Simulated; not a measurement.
# Ni5Ce, r2SCAN: a self-consistent calculation at fixed positions

Program: an electronic-structure code (development build), plane waves with its own PAW datasets. The cell is a known structure type with other elements put in, then strained and with its atoms displaced. It was generated, and needn't be a real material.

## Input

Lengths are in Å, energies in eV and positions fractional. Keys for the starting density, mixing and convergence are left out.

```yaml
crystal:
  lattice:
    - [2.329424, 4.289592, -0.059447]
    - [-2.498692, 4.387319, -0.030661]
    - [-0.022971, -0.041514, 3.897088]
  atoms:
    - { symbol: Ni, position: [0.331362, 0.340595, 0.017394] }
    - { symbol: Ni, position: [0.651096, 0.67409, 0.975919] }
    - { symbol: Ni, position: [0.526299, 0.465272, 0.461584] }
    - { symbol: Ni, position: [0.482523, 0.045661, 0.488626] }
    - { symbol: Ni, position: [0.004439, 0.49449, 0.489811] }
    - { symbol: Ce, position: [0.042206, 0.942872, 0.024376] }
kpoints:
  mp_grid: { grid: [4, 4, 5], shift: [0.0, 0.0, 0.5] }
magnetization:
  spin_polarized: false
scf:
  occupations: { method: fermi_dirac }
  lower_state_search: standard
hamiltonian:
  pseudopotentials: { kind: paw }
  xc: r2scan
basis:
  ecutwfc: 500
```

## Result

- Free energy: -35817.1191 eV per cell, -5969.5199 eV per atom (its zero depends on the PAW datasets)
- Energy extrapolated to zero smearing: -35816.9932 eV per cell
- Valence electrons: 102
- k-points at the start of the run: 42
- Spin: not polarised

Electrons near each atom are the smooth valence density's integral over a sphere (radii in Å: Ni 1.38, Ce 1.40). The spheres may overlap, only waves up to 11 Å⁻¹ are summed, and the values aren't ionic charges.

| Atom | Electrons |
|---|---|
| Ni 1 | 18.17 |
| Ni 2 | 17.91 |
| Ni 3 | 18.06 |
| Ni 4 | 18.05 |
| Ni 5 | 18.02 |
| Ce 6 | 9.48 |

Long-wave Fourier components of the smooth valence density, as its integral over the cell times exp(-iG·r), in electrons:

| h k l | d, Å | Re | Im |
|---|---|---|---|
| 1 1 0 | 4.335 | -22.6 | 4.04 |
| 0 1 0 | 4.290 | -24.7 | -5.02 |
| 1 0 0 | 4.146 | -25.0 | -2.35 |
| 0 0 1 | 3.896 | -8.36 | -6.07 |
| 1 1 -1 | 2.929 | 2.02 | -0.32 |
| 0 1 1 | 2.885 | 0.10 | 11.4 |
| 0 1 -1 | 2.883 | 7.69 | 6.77 |
| 1 0 -1 | 2.869 | 5.19 | -4.41 |
| 1 1 1 | 2.868 | 8.84 | -4.87 |
| 1 0 1 | 2.810 | -0.30 | -0.02 |
| 1 2 0 | 2.524 | 16.9 | 3.18 |
| 2 1 0 | 2.437 | 14.8 | 1.87 |
| 1 -1 0 | 2.413 | 14.2 | -7.56 |
| 2 2 0 | 2.168 | 21.8 | -2.39 |

This state isn't known to be the ground state.
